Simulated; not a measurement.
# Fe2, PBE: a self-consistent calculation at fixed positions

Program: an electronic-structure code (development build), plane waves with its own PAW datasets. The cell is a known structure type with other elements put in, at an estimated volume. It was generated, and needn't be a real material.

## Input

Lengths are in Å, energies in eV and positions fractional. Keys for the starting density, mixing and convergence are left out.

```yaml
crystal:
  lattice:
    - [2.57008837, 0.06811687, 0.06729758]
    - [-1.34340142, 2.24148859, -0.1160858]
    - [0.10095762, -0.04470792, 4.03105966]
  atoms:
    - { symbol: Fe, position: [0.302953194, 0.645807392, 0.265382113], spin: 2.82, spin_axis: [0.0, 0.0, 1.0] }
    - { symbol: Fe, position: [0.675342479, 0.289564082, 0.761176815], spin: 2.82, spin_axis: [1.0, 0.0, 0.0] }
kpoints:
  mp_grid: { grid: [8, 8, 5], shift: [0.0, 0.5, 0.0] }
magnetization:
  noncollinear: true
  spin_orbit: false
scf:
  occupations: { method: fermi_dirac, width: 0.0481 }
hamiltonian:
  pseudopotentials: { kind: paw }
  xc: pbe
basis:
  ecutwfc: 420
```

## Result

The moments were held by a constraint that the input above leaves out: spin_locking {"lock_directions": true}.

- Free energy: -8960.4950 eV per cell, -4480.2475 eV per atom (its zero depends on the PAW datasets)
- Energy extrapolated to zero smearing: -8960.4822 eV per cell
- Valence electrons: 32
- k-points at the start of the run: 160
- Spin: spinor wavefunctions
- Total spin moment of the cell: about (2.0, 0.0, 2.0) μB

Electrons near each atom are the smooth valence density's integral over a sphere (radii in Å: Fe 1.40). The spheres may overlap, only waves up to 11 Å⁻¹ are summed, and the values aren't ionic charges. The spin moments are the program's own, under a smooth weight round each atom that overlaps its neighbours', so an atom can show some of a neighbour's spin and they needn't add up to the total.

| Atom | Electrons | Spin moment (x, y, z), μB |
|---|---|---|
| Fe 1 | 15.93 | 0.02, 0.00, 2.00 |
| Fe 2 | 15.93 | 2.00, 0.00, 0.02 |

Long-wave Fourier components of the smooth valence density, as its integral over the cell times exp(-iG·r), in electrons:

| h k l | d, Å | Re | Im |
|---|---|---|---|
| 0 0 1 | 4.023 | -0.35 | 0.03 |
| 0 1 0 | 2.275 | -8.03 | -1.65 |
| 1 0 0 | 2.239 | -7.21 | -0.49 |
| 1 -1 0 | 2.235 | -12.1 | 1.64 |
| 0 1 -1 | 2.022 | -14.5 | -4.26 |
| 1 -1 1 | 2.012 | 12.5 | -2.77 |
| 0 0 2 | 2.011 | -16.6 | 2.79 |
| 1 0 1 | 1.974 | -15.1 | 0.23 |
| 0 1 1 | 1.941 | 14.6 | 1.75 |
| 1 0 -1 | 1.939 | 14.8 | 2.26 |
| 1 -1 -1 | 1.899 | -11.8 | 0.60 |
| 1 -1 2 | 1.548 | 7.54 | -2.35 |
| 0 1 -2 | 1.544 | 5.31 | 2.06 |
| 1 0 2 | 1.512 | 4.96 | -0.49 |
